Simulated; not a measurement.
# Nb9Rh9Sn9, r2SCAN: a self-consistent calculation at fixed positions

Program: an electronic-structure code (development build), plane waves with its own PAW datasets. The cell is a slab in vacuum. It was generated, and needn't be a real material.

## Input

Lengths are in Å, energies in eV and positions fractional. Keys for the starting density, mixing and convergence are left out.

```yaml
crystal:
  lattice:
    - [3.898743, 0.0, 0.0]
    - [-0.343659, 6.656646, 0.0]
    - [0.0, 0.0, 33.3760562]
  atoms:
    - { symbol: Nb, position: [0.484884, 0.642025, 0.25467359] }
    - { symbol: Nb, position: [0.461137, 0.141592, 0.43549048] }
    - { symbol: Nb, position: [0.415657, 0.614114, 0.61287378] }
    - { symbol: Nb, position: [0.49107, 0.257884, 0.33089021] }
    - { symbol: Nb, position: [0.429212, 0.747276, 0.50870116] }
    - { symbol: Nb, position: [0.391969, 0.237452, 0.68826139] }
    - { symbol: Nb, position: [0.46548, 0.764831, 0.36016629] }
    - { symbol: Nb, position: [0.427261, 0.248418, 0.53714358] }
    - { symbol: Nb, position: [0.402958, 0.727261, 0.71646407] }
    - { symbol: Rh, position: [0.991051, 0.315318, 0.25711964] }
    - { symbol: Rh, position: [0.973984, 0.803598, 0.43538144] }
    - { symbol: Rh, position: [0.904357, 0.290938, 0.61271215] }
    - { symbol: Rh, position: [0.95611, 0.424459, 0.38931863] }
    - { symbol: Rh, position: [0.928933, 0.915218, 0.56711411] }
    - { symbol: Rh, position: [0.89718, 0.395262, 0.74532641] }
    - { symbol: Rh, position: [0.987734, 0.933159, 0.30438808] }
    - { symbol: Rh, position: [0.938576, 0.418578, 0.48122308] }
    - { symbol: Rh, position: [0.904159, 0.898492, 0.65733502] }
    - { symbol: Sn, position: [0.963528, 0.045226, 0.3757822] }
    - { symbol: Sn, position: [0.922331, 0.531412, 0.55311291] }
    - { symbol: Sn, position: [0.877796, 0.025869, 0.72822724] }
    - { symbol: Sn, position: [0.976868, 0.557927, 0.31595096] }
    - { symbol: Sn, position: [0.944239, 0.047996, 0.49429396] }
    - { symbol: Sn, position: [0.901252, 0.531148, 0.67063016] }
    - { symbol: Sn, position: [0.490198, 0.068565, 0.25894857] }
    - { symbol: Sn, position: [0.443238, 0.547047, 0.43586014] }
    - { symbol: Sn, position: [0.401442, 0.034733, 0.61212828] }
kpoints:
  mp_grid: { grid: [5, 3, 1], shift: [0.0, 0.0, 0.0] }
magnetization:
  spin_polarized: false
scf:
  occupations: { method: fermi_dirac }
  lower_state_search: "off"
hamiltonian:
  pseudopotentials: { kind: paw }
  xc: r2scan
efield:
  axis: 3
  dipole_correction: true
basis:
  ecutwfc: 500
```

## Result

- Free energy: -153155.2901 eV per cell, -5672.4182 eV per atom (its zero depends on the PAW datasets)
- Energy extrapolated to zero smearing: -153154.9376 eV per cell
- Valence electrons: 396
- k-points at the start of the run: 8
- Spin: not polarised

Electrons near each atom are the smooth valence density's integral over a sphere (radii in Å: Nb 1.40, Rh 1.40, Sn 1.40). The spheres may overlap, only waves up to 11 Å⁻¹ are summed, and the values aren't ionic charges.

| Atom | Electrons |
|---|---|
| Nb 1 | 11.01 |
| Nb 2 | 11.23 |
| Nb 3 | 11.23 |
| Nb 4 | 11.25 |
| Nb 5 | 11.22 |
| Nb 6 | 11.23 |
| Nb 7 | 11.26 |
| Nb 8 | 11.29 |
| Nb 9 | 11.15 |
| Rh 10 | 16.35 |
| Rh 11 | 16.51 |
| Rh 12 | 16.56 |
| Rh 13 | 16.48 |
| Rh 14 | 16.51 |
| Rh 15 | 16.17 |
| Rh 16 | 16.53 |
| Rh 17 | 16.59 |
| Rh 18 | 16.54 |
| Sn 19 | 12.88 |
| Sn 20 | 12.86 |
| Sn 21 | 12.68 |
| Sn 22 | 12.81 |
| Sn 23 | 12.88 |
| Sn 24 | 12.86 |
| Sn 25 | 12.62 |
| Sn 26 | 12.82 |
| Sn 27 | 12.80 |

Long-wave Fourier components of the smooth valence density, as its integral over the cell times exp(-iG·r), in electrons:

| h k l | d, Å | Re | Im |
|---|---|---|---|
| 0 0 1 | 33.376 | -235 | -8.73 |
| 0 0 2 | 16.688 | -23.4 | -2.32 |
| 0 0 3 | 11.125 | 72.4 | 9.84 |
| 0 0 4 | 8.344 | 22.6 | 4.72 |
| 0 0 5 | 6.675 | -33.2 | -16.9 |
| 0 1 0 | 6.657 | -1.63 | -12.2 |
| 0 1 1 | 6.528 | -0.31 | 0.20 |
| 0 1 -1 | 6.528 | 0.45 | -0.72 |
| 0 1 2 | 6.183 | -4.69 | 3.35 |
| 0 1 -2 | 6.183 | -0.08 | 19.8 |
| 0 1 3 | 5.712 | 15.3 | 17.0 |
| 0 1 -3 | 5.712 | 4.78 | -12.3 |
| 0 0 6 | 5.563 | -31.6 | 8.50 |
| 0 1 4 | 5.204 | -12.4 | -22.7 |

This state isn't known to be the ground state.
